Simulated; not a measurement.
# In2O6B2, PBE: a self-consistent calculation at fixed positions

Program: an electronic-structure code (development build), plane waves with its own PAW datasets. The cell matches entry 2010257 of the Crystallography Open Database, at 0.990 times its volume per atom.

## Input

Lengths are in Å, energies in eV and positions fractional. Keys for the starting density, mixing and convergence are left out.

```yaml
crystal:
  lattice:
    - [2.402839, 4.161834, 0.0]
    - [-2.402839, 4.161834, 0.0]
    - [-2.402839, 1.387275, 5.1289]
  atoms:
    - { symbol: In, position: [0.0, 0.0, 0.0] }
    - { symbol: In, position: [0.5, 0.0, 0.5] }
    - { symbol: O, position: [0.9638, 0.7862, 0.75] }
    - { symbol: O, position: [0.25, 0.2138, 0.75] }
    - { symbol: O, position: [0.5362, 0.5, 0.75] }
    - { symbol: O, position: [0.0362, 0.2138, 0.25] }
    - { symbol: O, position: [0.75, 0.7862, 0.25] }
    - { symbol: O, position: [0.4638, 0.5, 0.25] }
    - { symbol: B, position: [0.25, 0.5, 0.75] }
    - { symbol: B, position: [0.75, 0.5, 0.25] }
kpoints:
  mp_grid: { grid: [5, 5, 4], shift: [0.0, 0.5, 0.0] }
magnetization:
  spin_polarized: false
scf:
  occupations: { method: fermi_dirac }
  lower_state_search: "off"
hamiltonian:
  pseudopotentials: { kind: paw }
  xc: pbe
basis:
  ecutwfc: 420
```

## Result

- Free energy: -14917.3964 eV per cell, -1491.7396 eV per atom (its zero depends on the PAW datasets)
- Energy extrapolated to zero smearing: -14917.3964 eV per cell
- Valence electrons: 68
- k-points at the start of the run: 33
- Spin: not polarised

Electrons near each atom are the smooth valence density's integral over a sphere (radii in Å: In 1.40, O 0.95, B 1.15). The spheres may overlap, only waves up to 11 Å⁻¹ are summed, and the values aren't ionic charges.

| Atom | Electrons |
|---|---|
| In 1 | 11.65 |
| In 2 | 11.65 |
| O 3 | 5.91 |
| O 4 | 5.91 |
| O 5 | 5.91 |
| O 6 | 5.91 |
| O 7 | 5.91 |
| O 8 | 5.91 |
| B 9 | 5.36 |
| B 10 | 5.36 |

Long-wave Fourier components of the smooth valence density, as its integral over the cell times exp(-iG·r), in electrons:

| h k l | d, Å | Re | Im |
|---|---|---|---|
| 1 0 -1 | 3.660 | 8.78 | 0.00 |
| 1 1 1 | 3.660 | 8.78 | 0.00 |
| 0 1 0 | 3.660 | 8.78 | 0.00 |
| 1 0 1 | 2.825 | 21.1 | 0.00 |
| 1 1 -1 | 2.825 | 21.1 | 0.00 |
| 0 1 2 | 2.825 | 21.1 | 0.00 |
| 0 0 2 | 2.564 | -13.0 | 0.00 |
| 2 1 0 | 2.403 | 3.43 | 0.00 |
| 1 -1 -1 | 2.403 | 3.43 | 0.00 |
| 1 2 1 | 2.403 | 3.43 | 0.00 |
| 2 1 1 | 2.176 | -16.3 | 0.00 |
| 2 1 -1 | 2.176 | 16.3 | 0.00 |
| 1 2 0 | 2.176 | -16.3 | 0.00 |
| 1 2 2 | 2.176 | 16.3 | 0.00 |

This state isn't known to be the ground state.
